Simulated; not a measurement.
# EuDy, PBE: a self-consistent calculation at fixed positions

Program: an electronic-structure code (development build), plane waves with its own PAW datasets. The cell is a known structure type with other elements put in, at an estimated volume. It was generated, and needn't be a real material.

## Input

Lengths are in Å, energies in eV and positions fractional. Keys for the starting density, mixing and convergence are left out.

```yaml
crystal:
  lattice:
    - [4.08555211, 0.0, 0.0]
    - [0.0, 4.08555211, 0.0]
    - [0.0, 0.0, 4.08555211]
  atoms:
    - { symbol: Eu, position: [0.5, 0.5, 0.5], spin: 7, spin_axis: [0.0, 0.0, 1.0] }
    - { symbol: Dy, position: [0.0, 0.0, 0.0], spin: -5, spin_axis: [0.0, 0.0, 1.0] }
kpoints:
  mp_grid: { grid: [5, 5, 5], shift: [0.5, 0.5, 0.5] }
magnetization:
  noncollinear: true
  spin_orbit: false
scf:
  occupations: { method: fermi_dirac }
hamiltonian:
  pseudopotentials: { kind: paw }
  xc: pbe
basis:
  ecutwfc: 420
```

## Result

- Free energy: -19371.8004 eV per cell, -9685.9002 eV per atom (its zero depends on the PAW datasets)
- Energy extrapolated to zero smearing: -19371.7082 eV per cell
- Valence electrons: 37
- k-points at the start of the run: 125 (the crystal's symmetry wasn't imposed)
- Spin: spinor wavefunctions
- Total spin moment of the cell: about (0.0, 0.0, 2.6) μB

Electrons near each atom are the smooth valence density's integral over a sphere (radii in Å: Eu 1.40, Dy 1.40). The spheres may overlap, only waves up to 11 Å⁻¹ are summed, and the values aren't ionic charges. The spin moments are the program's own, under a smooth weight round each atom that overlaps its neighbours', so an atom can show some of a neighbour's spin and they needn't add up to the total.

| Atom | Electrons | Spin moment (x, y, z), μB |
|---|---|---|
| Eu 1 | 14.84 | 0.00, 0.00, 6.40 |
| Dy 2 | 17.81 | 0.00, 0.00, -4.38 |

Long-wave Fourier components of the smooth valence density, as its integral over the cell times exp(-iG·r), in electrons:

| h k l | d, Å | Re | Im |
|---|---|---|---|
| 0 0 1 | 4.086 | 2.97 | 0.00 |
| 0 1 0 | 4.086 | 2.97 | 0.00 |
| 1 0 0 | 4.086 | 2.97 | 0.00 |
| 0 1 1 | 2.889 | 21.6 | 0.00 |
| 0 1 -1 | 2.889 | 21.6 | 0.00 |
| 1 0 1 | 2.889 | 21.6 | 0.00 |
| 1 0 -1 | 2.889 | 21.6 | 0.00 |
| 1 1 0 | 2.889 | 21.6 | 0.00 |
| 1 -1 0 | 2.889 | 21.6 | 0.00 |
| 1 1 1 | 2.359 | 2.79 | 0.00 |
| 1 1 -1 | 2.359 | 2.79 | 0.00 |
| 1 -1 1 | 2.359 | 2.79 | 0.00 |
| 1 -1 -1 | 2.359 | 2.79 | 0.00 |
| 0 0 2 | 2.043 | 15.3 | 0.00 |

This state isn't known to be the ground state. An open f shell has many self-consistent states, and a run often ends in a higher one.
